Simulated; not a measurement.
# Rb2CdPb, r2SCAN: a self-consistent calculation at fixed positions

Program: an electronic-structure code (development build), plane waves with its own PAW datasets. The cell is a known structure type with other elements put in, then strained and with its atoms displaced. It was generated, and needn't be a real material.

## Input

Lengths are in Å, energies in eV and positions fractional. Keys for the starting density, mixing and convergence are left out.

```yaml
crystal:
  lattice:
    - [0.157851, 4.06512, 4.200108]
    - [4.268363, 0.001891, 4.356068]
    - [4.149797, 4.102514, 0.120458]
  atoms:
    - { symbol: Rb, position: [0.498876, 0.510638, 0.485306] }
    - { symbol: Cd, position: [0.735743, 0.779519, 0.738725] }
    - { symbol: Pb, position: [0.034179, 0.947437, 0.023869] }
    - { symbol: Rb, position: [0.224718, 0.27341, 0.288258] }
kpoints:
  mp_grid: { grid: [4, 4, 4], shift: [0.0, 0.0, 0.0] }
magnetization:
  spin_polarized: false
scf:
  occupations: { method: methfessel_paxton, width: 0.0386 }
  lower_state_search: "off"
hamiltonian:
  pseudopotentials: { kind: paw }
  xc: r2scan
basis:
  ecutwfc: 500
```

## Result

- Free energy: -26745.2931 eV per cell, -6686.3233 eV per atom (its zero depends on the PAW datasets)
- Energy extrapolated to zero smearing: -26745.2930 eV per cell
- Valence electrons: 52
- k-points at the start of the run: 36
- Spin: not polarised

Electrons near each atom are the smooth valence density's integral over a sphere (radii in Å: Rb 1.40, Cd 1.40, Pb 1.40). The spheres may overlap, only waves up to 11 Å⁻¹ are summed, and the values aren't ionic charges.

| Atom | Electrons |
|---|---|
| Rb 1 | 7.49 |
| Cd 2 | 18.63 |
| Pb 3 | 12.04 |
| Rb 4 | 7.50 |

Long-wave Fourier components of the smooth valence density, as its integral over the cell times exp(-iG·r), in electrons:

| h k l | d, Å | Re | Im |
|---|---|---|---|
| 1 1 1 | 4.888 | 5.58 | -11.4 |
| 0 1 0 | 4.883 | 6.14 | 14.4 |
| 0 0 1 | 4.706 | 1.76 | 8.56 |
| 1 0 0 | 4.649 | 3.75 | 8.29 |
| 1 1 0 | 4.211 | -6.12 | 2.28 |
| 0 1 1 | 4.123 | -5.76 | 5.87 |
| 1 0 1 | 4.083 | -6.58 | -4.99 |
| 1 2 1 | 3.049 | 28.7 | -2.32 |
| 0 1 -1 | 2.944 | 27.3 | -0.29 |
| 2 1 1 | 2.918 | 28.2 | -1.05 |
| 1 1 2 | 2.916 | 27.8 | -2.01 |
| 1 -1 0 | 2.887 | 26.4 | 1.35 |
| 1 0 -1 | 2.853 | 27.4 | 0.96 |
| 1 2 0 | 2.579 | -0.70 | -5.07 |

This state isn't known to be the ground state.
